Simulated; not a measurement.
# Yb2Sn2Cu4Se8, PBE: a self-consistent calculation at fixed positions

Program: an electronic-structure code (development build), plane waves with its own PAW datasets. The cell is a known structure type with other elements put in, then strained and with its atoms displaced. It was generated, and needn't be a real material.

## Input

Lengths are in Å, energies in eV and positions fractional. Keys for the starting density, mixing and convergence are left out.

```yaml
crystal:
  lattice:
    - [-10.984749, -0.004271, -0.028737]
    - [0.006567, -5.571748, 3.328893]
    - [0.010882, 5.573923, 3.332513]
  atoms:
    - { symbol: Yb, position: [0.99927, 0.6411, 0.635696] }
    - { symbol: Yb, position: [0.49966, 0.628285, 0.628051] }
    - { symbol: Sn, position: [0.749772, 0.375976, 0.073177] }
    - { symbol: Sn, position: [0.251362, 0.082316, 0.385732] }
    - { symbol: Cu, position: [0.872119, 0.012824, 0.428869] }
    - { symbol: Cu, position: [0.132506, 0.437245, 0.01042] }
    - { symbol: Cu, position: [0.628698, 0.011432, 0.444688] }
    - { symbol: Cu, position: [0.371472, 0.439319, 0.008592] }
    - { symbol: Se, position: [0.924485, 0.644607, 0.13183] }
    - { symbol: Se, position: [0.072136, 0.141661, 0.640767] }
    - { symbol: Se, position: [0.57319, 0.647314, 0.136525] }
    - { symbol: Se, position: [0.425921, 0.128106, 0.63053] }
    - { symbol: Se, position: [0.753336, 0.323004, 0.433776] }
    - { symbol: Se, position: [0.249386, 0.444335, 0.324933] }
    - { symbol: Se, position: [0.752279, 0.964777, 0.744089] }
    - { symbol: Se, position: [0.251419, 0.749275, 0.974367] }
kpoints:
  mp_grid: { grid: [2, 3, 3], shift: [0.0, 0.0, 0.5] }
magnetization:
  spin_polarized: false
scf:
  occupations: { method: fermi_dirac }
  lower_state_search: "off"
hamiltonian:
  pseudopotentials: { kind: paw }
  xc: pbe
basis:
  ecutwfc: 420
```

## Result

- Free energy: -109900.7111 eV per cell, -6868.7944 eV per atom (its zero depends on the PAW datasets)
- Energy extrapolated to zero smearing: -109900.6450 eV per cell
- Valence electrons: 280
- k-points at the start of the run: 10
- Spin: not polarised

Electrons near each atom are the smooth valence density's integral over a sphere (radii in Å: Yb 1.40, Sn 1.40, Cu 1.40, Se 1.40). The spheres may overlap, only waves up to 11 Å⁻¹ are summed, and the values aren't ionic charges.

| Atom | Electrons |
|---|---|
| Yb 1 | 21.88 |
| Yb 2 | 21.89 |
| Sn 3 | 12.41 |
| Sn 4 | 12.45 |
| Cu 5 | 18.65 |
| Cu 6 | 18.65 |
| Cu 7 | 18.65 |
| Cu 8 | 18.61 |
| Se 9 | 15.17 |
| Se 10 | 15.16 |
| Se 11 | 15.15 |
| Se 12 | 15.20 |
| Se 13 | 15.17 |
| Se 14 | 15.16 |
| Se 15 | 15.09 |
| Se 16 | 15.09 |

Long-wave Fourier components of the smooth valence density, as its integral over the cell times exp(-iG·r), in electrons:

| h k l | d, Å | Re | Im |
|---|---|---|---|
| 1 0 0 | 10.985 | 0.05 | -0.09 |
| 0 0 1 | 5.720 | -29.7 | 0.80 |
| 0 1 0 | 5.716 | -27.8 | 2.68 |
| 0 1 -1 | 5.573 | -58.6 | 1.49 |
| 2 0 0 | 5.492 | -7.79 | 2.10 |
| 1 0 -1 | 5.083 | -4.69 | -34.0 |
| 1 -1 0 | 5.079 | 6.73 | 35.2 |
| 1 0 1 | 5.063 | 7.07 | -33.2 |
| 1 1 0 | 5.062 | -5.27 | 34.6 |
| 1 1 -1 | 4.971 | 7.92 | 1.94 |
| 1 -1 1 | 4.968 | -5.41 | 0.84 |
| 2 0 -1 | 3.971 | -23.9 | -41.3 |
| 2 -1 0 | 3.969 | -19.1 | -41.0 |
| 2 1 0 | 3.952 | -20.1 | 42.0 |

This state isn't known to be the ground state.
